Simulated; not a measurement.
# Cl8Ag2Au2, PBE: a self-consistent calculation at fixed positions

Program: an electronic-structure code (development build), plane waves with its own PAW datasets. The cell is strained, with displaced atoms. It was generated, and needn't be a real material.

## Input

Lengths are in Å, energies in eV and positions fractional. Keys for the starting density, mixing and convergence are left out.

```yaml
crystal:
  lattice:
    - [-0.012558, 4.18799, -0.018569]
    - [3.219056, -2.128339, 5.654748]
    - [10.372772, 2.087848, -5.527335]
  atoms:
    - { symbol: Cl, position: [0.291609, 0.109106, 0.157081] }
    - { symbol: Cl, position: [0.82914, 0.371026, 0.359516] }
    - { symbol: Cl, position: [0.707054, 0.825455, 0.861946] }
    - { symbol: Cl, position: [0.177599, 0.631437, 0.651166] }
    - { symbol: Cl, position: [0.206692, 0.334962, 0.916705] }
    - { symbol: Cl, position: [0.314587, 0.181546, 0.618737] }
    - { symbol: Cl, position: [0.752989, 0.687648, 0.075939] }
    - { symbol: Cl, position: [0.740563, 0.860675, 0.388916] }
    - { symbol: Ag, position: [0.741775, 0.21415, 0.742124] }
    - { symbol: Ag, position: [0.247029, 0.740171, 0.235359] }
    - { symbol: Au, position: [0.954331, 0.008008, 0.014479] }
    - { symbol: Au, position: [0.521962, 0.521938, 0.49713] }
kpoints:
  mp_grid: { grid: [5, 3, 2], shift: [0.5, 0.0, 0.5] }
magnetization:
  spin_polarized: false
scf:
  occupations: { method: fermi_dirac }
  lower_state_search: "off"
hamiltonian:
  pseudopotentials: { kind: paw }
  xc: pbe
basis:
  ecutwfc: 420
```

## Result

- Free energy: -50119.0415 eV per cell, -4176.5868 eV per atom (its zero depends on the PAW datasets)
- Energy extrapolated to zero smearing: -50118.9952 eV per cell
- Valence electrons: 132
- k-points at the start of the run: 15
- Spin: not polarised

Electrons near each atom are the smooth valence density's integral over a sphere (radii in Å: Cl 1.28, Ag 1.40, Au 1.40). The spheres may overlap, only waves up to 11 Å⁻¹ are summed, and the values aren't ionic charges.

| Atom | Electrons |
|---|---|
| Cl 1 | 6.19 |
| Cl 2 | 6.17 |
| Cl 3 | 6.14 |
| Cl 4 | 6.14 |
| Cl 5 | 6.15 |
| Cl 6 | 6.14 |
| Cl 7 | 6.31 |
| Cl 8 | 6.09 |
| Ag 9 | 17.83 |
| Ag 10 | 17.82 |
| Au 11 | 17.97 |
| Au 12 | 17.69 |

Long-wave Fourier components of the smooth valence density, as its integral over the cell times exp(-iG·r), in electrons:

| h k l | d, Å | Re | Im |
|---|---|---|---|
| 0 0 1 | 11.750 | 2.25 | -1.61 |
| 0 1 0 | 6.493 | 3.07 | 3.04 |
| 0 0 2 | 5.875 | 0.82 | -6.25 |
| 0 1 1 | 5.753 | 62.5 | 2.16 |
| 0 1 -1 | 5.615 | 1.29 | 1.08 |
| 0 1 2 | 4.420 | -4.34 | -2.48 |
| 0 1 -2 | 4.295 | -4.44 | 6.31 |
| 1 -1 0 | 3.948 | 8.20 | 8.05 |
| 1 -1 1 | 3.935 | 1.29 | 4.73 |
| 1 0 1 | 3.923 | 6.53 | -2.47 |
| 0 0 3 | 3.917 | 3.49 | -4.49 |
| 1 0 0 | 3.913 | 0.15 | 6.18 |
| 1 -1 -1 | 3.575 | 15.2 | 6.07 |
| 1 0 2 | 3.555 | -16.8 | 7.33 |

This state isn't known to be the ground state.
